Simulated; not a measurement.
# TaAs, PBE: a self-consistent calculation at fixed positions

Program: an electronic-structure code (development build), plane waves with its own PAW datasets. The cell is a known structure type with other elements put in, at an estimated volume. It was generated, and needn't be a real material.

## Input

Lengths are in Å, energies in eV and positions fractional. Keys for the starting density, mixing and convergence are left out.

```yaml
crystal:
  lattice:
    - [0.0, 2.735804, 2.735804]
    - [2.735804, 0.0, 2.735804]
    - [2.735804, 2.735804, 0.0]
  atoms:
    - { symbol: Ta, position: [0.0, 0.0, 0.0] }
    - { symbol: As, position: [0.5, 0.5, 0.5] }
kpoints:
  mp_grid: { grid: [6, 6, 6], shift: [0.0, 0.0, 0.0] }
magnetization:
  spin_polarized: false
scf:
  occupations: { method: fermi_dirac }
  lower_state_search: "off"
hamiltonian:
  pseudopotentials: { kind: paw }
  xc: pbe
basis:
  ecutwfc: 420
```

## Result

- Free energy: -14788.1363 eV per cell, -7394.0681 eV per atom (its zero depends on the PAW datasets)
- Energy extrapolated to zero smearing: -14788.0992 eV per cell
- Valence electrons: 28
- k-points at the start of the run: 16
- Spin: not polarised

Electrons near each atom are the smooth valence density's integral over a sphere (radii in Å: Ta 1.40, As 1.40). The spheres may overlap, only waves up to 11 Å⁻¹ are summed, and the values aren't ionic charges.

| Atom | Electrons |
|---|---|
| Ta 1 | 10.95 |
| As 2 | 14.35 |

Long-wave Fourier components of the smooth valence density, as its integral over the cell times exp(-iG·r), in electrons:

| h k l | d, Å | Re | Im |
|---|---|---|---|
| 0 0 1 | 3.159 | -3.53 | 0.00 |
| 0 1 0 | 3.159 | -3.53 | 0.00 |
| 1 0 0 | 3.159 | -3.53 | 0.00 |
| 1 1 1 | 3.159 | -3.53 | 0.00 |
| 0 1 1 | 2.736 | 15.2 | 0.00 |
| 1 0 1 | 2.736 | 15.2 | 0.00 |
| 1 1 0 | 2.736 | 15.2 | 0.00 |
| 0 1 -1 | 1.935 | 10.1 | 0.00 |
| 1 0 -1 | 1.935 | 10.1 | 0.00 |
| 1 1 2 | 1.935 | 10.1 | 0.00 |
| 1 2 1 | 1.935 | 10.1 | 0.00 |
| 1 -1 0 | 1.935 | 10.1 | 0.00 |
| 2 1 1 | 1.935 | 10.1 | 0.00 |
| 0 1 2 | 1.650 | -3.53 | 0.00 |

This state isn't known to be the ground state.
